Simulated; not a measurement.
# SbIn, a composed functional: a self-consistent calculation at fixed positions

Program: an electronic-structure code (development build), plane waves with its own PAW datasets. The cell is a known structure type with other elements put in, then strained and with its atoms displaced. It was generated, and needn't be a real material.

## Input

Lengths are in Å, energies in eV and positions fractional. Keys for the starting density, mixing and convergence are left out.

```yaml
crystal:
  lattice:
    - [0.005205, 3.01136, 3.021906]
    - [3.018784, 0.004099, 3.023011]
    - [3.015845, 3.009527, 0.007038]
  atoms:
    - { symbol: Sb, position: [0.040245, 0.990698, 0.991386] }
    - { symbol: In, position: [0.50111, 0.502605, 0.490028] }
kpoints:
  mp_grid: { grid: [5, 5, 5], shift: [0.0, 0.0, 0.0] }
magnetization:
  spin_polarized: false
scf:
  occupations: { method: tetrahedron }
  lower_state_search: "off"
hamiltonian:
  pseudopotentials: { kind: paw }
  xc: { exchange: pbe, correlation: pbe }
basis:
  ecutwfc: 420
```

## Result

- Free energy: -12082.2144 eV per cell, -6041.1072 eV per atom (its zero depends on the PAW datasets)
- Valence electrons: 28
- k-points at the start of the run: 63
- Spin: not polarised

Electrons near each atom are the smooth valence density's integral over a sphere (radii in Å: Sb 1.40, In 1.40). The spheres may overlap, only waves up to 11 Å⁻¹ are summed, and the values aren't ionic charges.

| Atom | Electrons |
|---|---|
| Sb 1 | 13.14 |
| In 2 | 11.41 |

Long-wave Fourier components of the smooth valence density, as its integral over the cell times exp(-iG·r), in electrons:

| h k l | d, Å | Re | Im |
|---|---|---|---|
| 1 1 1 | 3.487 | 1.40 | -1.74 |
| 0 1 0 | 3.480 | 1.47 | 0.72 |
| 1 0 0 | 3.479 | 1.17 | -2.44 |
| 0 0 1 | 3.476 | 1.49 | 0.01 |
| 1 1 0 | 3.019 | 16.3 | -1.89 |
| 0 1 1 | 3.015 | 16.4 | 1.35 |
| 1 0 1 | 3.008 | 16.2 | -1.33 |
| 1 2 1 | 2.136 | 11.5 | -0.39 |
| 2 1 1 | 2.133 | 11.0 | -2.22 |
| 1 0 -1 | 2.130 | 11.1 | -2.25 |
| 1 1 2 | 2.130 | 11.4 | -0.01 |
| 0 1 -1 | 2.129 | 11.4 | -0.38 |
| 1 -1 0 | 2.129 | 11.1 | -1.86 |
| 2 2 1 | 1.822 | 0.78 | -1.77 |

This state isn't known to be the ground state.
